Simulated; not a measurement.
# Rb2PbCl6, a composed functional: a self-consistent calculation at fixed positions

Program: an electronic-structure code (development build), plane waves with its own PAW datasets. The cell is strained, with displaced atoms. It was generated, and needn't be a real material.

## Input

Lengths are in Å, energies in eV and positions fractional. Keys for the starting density, mixing and convergence are left out.

```yaml
crystal:
  lattice:
    - [0.054911, 5.128428, 5.163112]
    - [5.344099, 0.028189, 5.189834]
    - [5.271447, 5.082497, 0.100842]
  atoms:
    - { symbol: Rb, position: [0.251925, 0.291375, 0.266253] }
    - { symbol: Rb, position: [0.726876, 0.761041, 0.740532] }
    - { symbol: Pb, position: [0.021645, 0.957197, 0.983976] }
    - { symbol: Cl, position: [0.766454, 0.23056, 0.226846] }
    - { symbol: Cl, position: [0.207534, 0.771562, 0.280306] }
    - { symbol: Cl, position: [0.212865, 0.776097, 0.756853] }
    - { symbol: Cl, position: [0.746014, 0.250716, 0.772554] }
    - { symbol: Cl, position: [0.245625, 0.208577, 0.745257] }
    - { symbol: Cl, position: [0.714988, 0.76665, 0.242122] }
kpoints:
  mp_grid: { grid: [3, 3, 3], shift: [0.5, 0.0, 0.0] }
magnetization:
  spin_polarized: false
scf:
  occupations: { method: fermi_dirac }
  lower_state_search: "off"
hamiltonian:
  pseudopotentials: { kind: paw }
  xc: { exchange: r2scan, correlation: pbe }
basis:
  ecutwfc: 500
```

## Result

- Free energy: -24989.1758 eV per cell, -2776.5751 eV per atom (its zero depends on the PAW datasets)
- Energy extrapolated to zero smearing: -24989.1758 eV per cell
- Valence electrons: 74
- k-points at the start of the run: 14
- Spin: not polarised

Electrons near each atom are the smooth valence density's integral over a sphere (radii in Å: Rb 1.40, Pb 1.40, Cl 1.28). The spheres may overlap, only waves up to 11 Å⁻¹ are summed, and the values aren't ionic charges.

| Atom | Electrons |
|---|---|
| Rb 1 | 7.45 |
| Rb 2 | 7.45 |
| Pb 3 | 12.15 |
| Cl 4 | 6.22 |
| Cl 5 | 6.23 |
| Cl 6 | 6.42 |
| Cl 7 | 6.25 |
| Cl 8 | 6.28 |
| Cl 9 | 6.22 |

Long-wave Fourier components of the smooth valence density, as the integral over the cell of the density times exp(-iG·r), in electrons:

| h k l | d, Å | Re | Im |
|---|---|---|---|
| 1 1 1 | 6.033 | 16.8 | 2.34 |
| 0 1 0 | 5.988 | 14.3 | 3.07 |
| 1 0 0 | 5.950 | 12.4 | -1.15 |
| 0 0 1 | 5.878 | 11.1 | 1.11 |
| 0 1 1 | 5.279 | 8.42 | 4.67 |
| 1 1 0 | 5.125 | 9.15 | 1.78 |
| 1 0 1 | 5.091 | 8.68 | 2.35 |
| 1 2 1 | 3.723 | 9.01 | -3.32 |
| 1 -1 0 | 3.671 | 9.63 | -3.34 |
| 1 1 2 | 3.658 | 9.02 | 4.98 |
| 2 1 1 | 3.638 | 9.96 | -1.95 |
| 1 0 -1 | 3.633 | 9.60 | 0.65 |
| 0 1 -1 | 3.586 | 9.91 | -1.80 |
| 1 2 2 | 3.187 | 1.87 | 6.08 |

This state isn't known to be the ground state.
